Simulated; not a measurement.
# Pd8As4, PBE: a self-consistent calculation at fixed positions

Program: an electronic-structure code (development build), plane waves with its own PAW datasets. The cell is a known structure type with other elements put in, at an estimated volume. It was generated, and needn't be a real material.

## Input

Lengths are in Å, energies in eV and positions fractional. Keys for the starting density, mixing and convergence are left out.

```yaml
crystal:
  lattice:
    - [7.29814, 0.0, 0.0]
    - [0.0, 6.233874, 0.0]
    - [0.0, 0.0, 3.870059]
  atoms:
    - { symbol: Pd, position: [0.333, 0.97, 0.25] }
    - { symbol: Pd, position: [0.667, 0.03, 0.75] }
    - { symbol: Pd, position: [0.833, 0.53, 0.75] }
    - { symbol: Pd, position: [0.167, 0.47, 0.25] }
    - { symbol: As, position: [0.9, 0.25, 0.25] }
    - { symbol: As, position: [0.1, 0.75, 0.75] }
    - { symbol: As, position: [0.4, 0.25, 0.75] }
    - { symbol: As, position: [0.6, 0.75, 0.25] }
    - { symbol: Pd, position: [0.93, 0.862, 0.25] }
    - { symbol: Pd, position: [0.07, 0.138, 0.75] }
    - { symbol: Pd, position: [0.43, 0.638, 0.75] }
    - { symbol: Pd, position: [0.57, 0.362, 0.25] }
kpoints:
  mp_grid: { grid: [3, 3, 5], shift: [0.5, 0.5, 0.0] }
magnetization:
  spin_polarized: false
scf:
  occupations: { method: fermi_dirac }
  lower_state_search: "off"
hamiltonian:
  pseudopotentials: { kind: paw }
  xc: pbe
basis:
  ecutwfc: 420
```

## Result

- Free energy: -75209.9995 eV per cell, -6267.5000 eV per atom (its zero depends on the PAW datasets)
- Energy extrapolated to zero smearing: -75209.8880 eV per cell
- Valence electrons: 204
- k-points at the start of the run: 12
- Spin: not polarised

Electrons near each atom are the smooth valence density's integral over a sphere (radii in Å: Pd 1.40, As 1.40). The spheres may overlap, only waves up to 11 Å⁻¹ are summed, and the values aren't ionic charges.

| Atom | Electrons |
|---|---|
| Pd 1 | 17.40 |
| Pd 2 | 17.40 |
| Pd 3 | 17.40 |
| Pd 4 | 17.40 |
| As 5 | 14.58 |
| As 6 | 14.58 |
| As 7 | 14.58 |
| As 8 | 14.58 |
| Pd 9 | 17.68 |
| Pd 10 | 17.68 |
| Pd 11 | 17.68 |
| Pd 12 | 17.68 |

Long-wave Fourier components of the smooth valence density, as the integral over the cell of the density times exp(-iG·r), in electrons:

| h k l | d, Å | Re | Im |
|---|---|---|---|
| 1 1 0 | 4.740 | 5.67 | 0.00 |
| 1 -1 0 | 4.740 | 5.67 | 0.00 |
| 2 0 0 | 3.649 | 20.9 | 0.00 |
| 1 0 1 | 3.419 | 2.88 | 0.00 |
| 1 0 -1 | 3.419 | -2.88 | 0.00 |
| 2 1 0 | 3.149 | 3.05 | 0.00 |
| 2 -1 0 | 3.149 | -3.05 | 0.00 |
| 0 2 0 | 3.117 | -4.13 | 0.00 |
| 1 1 1 | 2.998 | -4.62 | 0.00 |
| 1 1 -1 | 2.998 | 4.62 | 0.00 |
| 1 -1 1 | 2.998 | 4.62 | 0.00 |
| 1 -1 -1 | 2.998 | -4.62 | 0.00 |
| 1 2 0 | 2.866 | -4.47 | 0.00 |
| 1 -2 0 | 2.866 | 4.47 | 0.00 |

This state isn't known to be the ground state.
